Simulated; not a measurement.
# Nb2C2, B3LYP: a self-consistent calculation at fixed positions

Program: an electronic-structure code (development build), plane waves with its own PAW datasets. The cell is strained, with displaced atoms. It was generated, and needn't be a real material.

## Input

Lengths are in Å, energies in eV and positions fractional. Keys for the starting density, mixing and convergence are left out.

```yaml
crystal:
  lattice:
    - [-2.2384, 0.002763, 2.23615]
    - [2.23677, 0.008877, 2.23452]
    - [0.006114, 4.476124, 0.01164]
  atoms:
    - { symbol: Nb, position: [0.005884, 0.990798, 0.007706] }
    - { symbol: Nb, position: [0.505767, 0.502274, 0.505622] }
    - { symbol: C, position: [0.012346, 0.973622, 0.509421] }
    - { symbol: C, position: [0.489933, 0.507715, 0.994435] }
kpoints:
  mp_grid: { grid: [4, 4, 3], shift: [0, 0, 0] }
magnetization:
  spin_polarized: false
scf:
  occupations: { method: fermi_dirac, width: 0.0483 }
hamiltonian:
  pseudopotentials: { kind: paw }
  xc: b3lyp
basis:
  ecutwfc: 420
```

## Result

The hybrid ran on the mesh above. Its free energy and density were then corrected to a 6×6×4 mesh, by adding the change that a BLYP run showed between the two meshes.

- Free energy: -9633.1229 eV per cell, -2408.2807 eV per atom (its zero depends on the PAW datasets)
- Valence electrons: 34
- k-points at the start of the run: 26
- Spin: not polarised

Electrons near each atom are the smooth valence density's integral over a sphere (radii in Å: Nb 1.40, C 1.06). The spheres may overlap, only waves up to 11 Å⁻¹ are summed, and the values aren't ionic charges.

| Atom | Electrons |
|---|---|
| Nb 1 | 11.66 |
| Nb 2 | 11.68 |
| C 3 | 4.06 |
| C 4 | 4.06 |

Long-wave Fourier components of the smooth valence density, as its integral over the cell times exp(-iG·r), in electrons:

| h k l | d, Å | Re | Im |
|---|---|---|---|
| 0 0 1 | 4.476 | 0.00 | 0.18 |
| 1 0 0 | 3.164 | 0.00 | -0.38 |
| 0 1 0 | 3.162 | -0.05 | 1.09 |
| 0 1 1 | 2.589 | 7.16 | -0.43 |
| 1 0 1 | 2.586 | 7.14 | -0.81 |
| 1 0 -1 | 2.582 | 7.13 | 0.04 |
| 0 1 -1 | 2.576 | 7.13 | 0.42 |
| 0 0 2 | 2.238 | 12.2 | -0.83 |
| 1 -1 0 | 2.238 | 12.2 | -0.73 |
| 1 1 0 | 2.235 | 12.2 | 0.03 |
| 1 1 1 | 2.004 | 0.01 | 0.24 |
| 1 -1 -1 | 2.004 | 0.01 | 0.11 |
| 1 -1 1 | 1.999 | 0.01 | 0.27 |
| 1 1 -1 | 1.996 | 0.01 | 0.09 |

This state isn't known to be the ground state.
